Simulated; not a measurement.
# Cu5, HSE06: a self-consistent calculation at fixed positions

Program: an electronic-structure code (development build), plane waves with its own PAW datasets. The cell is a crystal's, with a point defect. It was generated, and needn't be a real material.

## Input

Lengths are in Å, energies in eV and positions fractional. Keys for the starting density, mixing and convergence are left out.

```yaml
crystal:
  lattice:
    - [0.058242, 3.458858, 3.45335]
    - [3.564433, -0.003082, 3.514675]
    - [3.535167, 3.490916, 0.026184]
  atoms:
    - { symbol: Cu, position: [0.226311, 0.259194, 0.253358] }
    - { symbol: Cu, position: [0.583184, 0.652109, 0.610238] }
    - { symbol: Cu, position: [0.143488, 0.6185, 0.621602] }
    - { symbol: Cu, position: [0.682019, 0.581438, 0.161988] }
    - { symbol: Cu, position: [0.590087, 0.128794, 0.647223] }
kpoints:
  mp_grid: { grid: [3, 3, 3], shift: [0, 0, 0] }
magnetization:
  spin_polarized: false
scf:
  occupations: { method: cold, width: 0.0167 }
hamiltonian:
  pseudopotentials: { kind: paw }
  xc: hse06
basis:
  ecutwfc: 420
```

## Result

The hybrid ran on the mesh above. Its free energy and density were then corrected to a 5×5×5 mesh, by adding the change that a PBE run showed between the two meshes.

- Free energy: -33118.2056 eV per cell, -6623.6411 eV per atom (its zero depends on the PAW datasets)
- Valence electrons: 95
- k-points at the start of the run: 14
- Spin: not polarised

Electrons near each atom are the smooth valence density's integral over a sphere (radii in Å: Cu 1.40). The spheres may overlap, only waves up to 11 Å⁻¹ are summed, and the values aren't ionic charges.

| Atom | Electrons |
|---|---|
| Cu 1 | 18.12 |
| Cu 2 | 18.66 |
| Cu 3 | 18.62 |
| Cu 4 | 18.66 |
| Cu 5 | 18.52 |

Long-wave Fourier components of the smooth valence density, as its integral over the cell times exp(-iG·r), in electrons:

| h k l | d, Å | Re | Im |
|---|---|---|---|
| 0 1 0 | 4.065 | -25.3 | 4.26 |
| 1 1 1 | 4.059 | -29.5 | -0.67 |
| 0 0 1 | 4.020 | -25.8 | 4.51 |
| 1 0 0 | 3.971 | -21.9 | 2.80 |
| 0 1 1 | 3.520 | -13.8 | 1.08 |
| 1 0 1 | 3.476 | 1.48 | -3.67 |
| 1 1 0 | 3.470 | -17.1 | -1.63 |
| 1 2 1 | 2.503 | 13.4 | -1.24 |
| 1 1 2 | 2.484 | 15.8 | 2.37 |
| 0 1 -1 | 2.469 | 14.6 | -11.6 |
| 1 -1 0 | 2.463 | 9.79 | -0.62 |
| 2 1 1 | 2.443 | 11.0 | -5.22 |
| 1 0 -1 | 2.441 | 12.3 | 12.5 |
| 1 2 2 | 2.135 | 14.1 | -31.0 |

This state isn't known to be the ground state.
